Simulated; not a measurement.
# Fe4Cr4P4, PBE: a self-consistent calculation at fixed positions

Program: an electronic-structure code (development build), plane waves with its own PAW datasets. The cell is disordered. It was generated, and needn't be a real material.

## Input

Lengths are in Å, energies in eV and positions fractional. Keys for the starting density, mixing and convergence are left out.

```yaml
crystal:
  lattice:
    - [4.245964, -0.383744, 0.825954]
    - [-0.004188, 5.781779, -0.250958]
    - [0.54025, 0.155486, 6.447447]
  atoms:
    - { symbol: Fe, position: [0.795751, 0.148953, 0.611987], spin: 4.0 }
    - { symbol: Fe, position: [0.602895, 0.52072, 0.745827], spin: -4.0 }
    - { symbol: Fe, position: [0.705094, 0.574977, 0.19085], spin: 4.0 }
    - { symbol: Fe, position: [0.2278, 0.464545, 0.522973], spin: -4.0 }
    - { symbol: Cr, position: [0.586893, 0.880662, 0.964633], spin: 3.0 }
    - { symbol: Cr, position: [0.459771, 0.876114, 0.443303], spin: -3.0 }
    - { symbol: Cr, position: [0.964631, 0.059801, 0.192914], spin: 3.0 }
    - { symbol: Cr, position: [0.212337, 0.068536, 0.793008], spin: -3.0 }
    - { symbol: P, position: [0.927602, 0.767788, 0.495851] }
    - { symbol: P, position: [0.77414, 0.273513, 0.954332] }
    - { symbol: P, position: [0.28506, 0.401504, 0.073949] }
    - { symbol: P, position: [0.094237, 0.632876, 0.872073] }
kpoints:
  mp_grid: { grid: [4, 3, 3], shift: [0.0, 0.5, 0.0] }
magnetization:
  spin_polarized: true
scf:
  occupations: { method: fermi_dirac }
hamiltonian:
  pseudopotentials: { kind: paw }
  xc: pbe
basis:
  ecutwfc: 420
```

## Result

- Free energy: -34452.7771 eV per cell, -2871.0648 eV per atom (its zero depends on the PAW datasets)
- Energy extrapolated to zero smearing: -34452.5746 eV per cell
- Valence electrons: 140
- k-points at the start of the run: 19
- Spin: collinear
- Total spin moment of the cell: about -5.8 μB

Electrons near each atom are the smooth valence density's integral over a sphere (radii in Å: Fe 1.40, Cr 1.40, P 1.39). The spheres may overlap, only waves up to 11 Å⁻¹ are summed, and the values aren't ionic charges. The spin moments are the program's own, from other spheres that don't overlap.

| Atom | Electrons | Spin moment, μB |
|---|---|---|
| Fe 1 | 16.08 | -1.70 |
| Fe 2 | 16.47 | -1.09 |
| Fe 3 | 16.13 | -1.13 |
| Fe 4 | 15.78 | -2.24 |
| Cr 5 | 13.59 | -1.72 |
| Cr 6 | 13.79 | -1.06 |
| Cr 7 | 13.59 | 1.85 |
| Cr 8 | 13.73 | 1.34 |
| P 9 | 5.11 | 0.02 |
| P 10 | 5.53 | 0.01 |
| P 11 | 5.19 | -0.01 |
| P 12 | 5.19 | 0.03 |

Long-wave Fourier components of the smooth valence density, as its integral over the cell times exp(-iG·r), in electrons:

| h k l | d, Å | Re | Im |
|---|---|---|---|
| 0 0 1 | 6.233 | -6.44 | 13.4 |
| 0 1 0 | 5.760 | 2.25 | 1.66 |
| 0 1 1 | 4.245 | 17.2 | 4.52 |
| 0 1 -1 | 4.215 | -6.05 | 5.13 |
| 1 0 0 | 4.163 | -10.8 | 14.7 |
| 1 0 1 | 3.992 | 5.66 | 3.38 |
| 1 -1 0 | 3.539 | 14.5 | 19.0 |
| 1 -1 1 | 3.424 | 17.7 | -19.2 |
| 1 1 0 | 3.231 | 6.65 | -21.3 |
| 1 1 1 | 3.155 | -7.22 | -7.97 |
| 0 0 2 | 3.117 | -2.14 | -12.9 |
| 1 0 -1 | 3.099 | -7.45 | 18.4 |
| 1 0 2 | 2.896 | 11.6 | -26.8 |
| 0 2 0 | 2.880 | 34.8 | -12.1 |

This state isn't known to be the ground state.
